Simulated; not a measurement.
# K2OsCl6, PBE: a self-consistent calculation at fixed positions

Program: an electronic-structure code (development build), plane waves with its own PAW datasets. The cell is strained, with displaced atoms. It was generated, and needn't be a real material.

## Input

Lengths are in Å, energies in eV and positions fractional. Keys for the starting density, mixing and convergence are left out.

```yaml
crystal:
  lattice:
    - [0.014652, 4.473111, 4.717228]
    - [4.711492, -0.073152, 4.805032]
    - [4.778029, 4.627452, -0.139689]
  atoms:
    - { symbol: K, position: [0.233489, 0.250702, 0.25216] }
    - { symbol: K, position: [0.755876, 0.747365, 0.749405] }
    - { symbol: Os, position: [0.00259, 0.995397, 0.997804] }
    - { symbol: Cl, position: [0.763715, 0.247709, 0.24026] }
    - { symbol: Cl, position: [0.253451, 0.757424, 0.230822] }
    - { symbol: Cl, position: [0.250155, 0.758769, 0.754946] }
    - { symbol: Cl, position: [0.753176, 0.249141, 0.755953] }
    - { symbol: Cl, position: [0.245596, 0.247843, 0.755728] }
    - { symbol: Cl, position: [0.759089, 0.751942, 0.246656] }
kpoints:
  mp_grid: { grid: [4, 4, 3], shift: [0.0, 0.5, 0.5] }
magnetization:
  spin_polarized: false
scf:
  occupations: { method: fermi_dirac }
  lower_state_search: "off"
hamiltonian:
  pseudopotentials: { kind: paw }
  xc: pbe
basis:
  ecutwfc: 420
```

## Result

- Free energy: -20946.9520 eV per cell, -2327.4391 eV per atom (its zero depends on the PAW datasets)
- Energy extrapolated to zero smearing: -20946.8255 eV per cell
- Valence electrons: 76
- k-points at the start of the run: 24
- Spin: not polarised

Electrons near each atom are the smooth valence density's integral over a sphere (radii in Å: K 1.40, Os 1.40, Cl 1.28). The spheres may overlap, only waves up to 11 Å⁻¹ are summed, and the values aren't ionic charges.

| Atom | Electrons |
|---|---|
| K 1 | 7.82 |
| K 2 | 7.82 |
| Os 3 | 15.09 |
| Cl 4 | 6.27 |
| Cl 5 | 6.35 |
| Cl 6 | 6.31 |
| Cl 7 | 6.32 |
| Cl 8 | 6.25 |
| Cl 9 | 6.26 |

Long-wave Fourier components of the smooth valence density, as the integral over the cell of the density times exp(-iG·r), in electrons:

| h k l | d, Å | Re | Im |
|---|---|---|---|
| 0 0 1 | 5.584 | 14.9 | 0.23 |
| 0 1 0 | 5.479 | 13.8 | 0.33 |
| 1 1 1 | 5.368 | 13.6 | 0.26 |
| 1 0 0 | 5.342 | 15.0 | -0.20 |
| 1 1 0 | 4.827 | 9.49 | -1.36 |
| 0 1 1 | 4.737 | 9.40 | 0.72 |
| 1 0 1 | 4.582 | 9.32 | -1.16 |
| 0 1 -1 | 3.406 | 13.0 | 0.44 |
| 1 0 -1 | 3.398 | 12.9 | 0.17 |
| 1 2 1 | 3.364 | 12.8 | 1.59 |
| 1 1 2 | 3.322 | 12.8 | 0.44 |
| 1 -1 0 | 3.266 | 12.6 | -0.08 |
| 2 1 1 | 3.246 | 12.4 | 0.57 |
| 1 1 -1 | 2.945 | 10.0 | -0.07 |

This state isn't known to be the ground state.
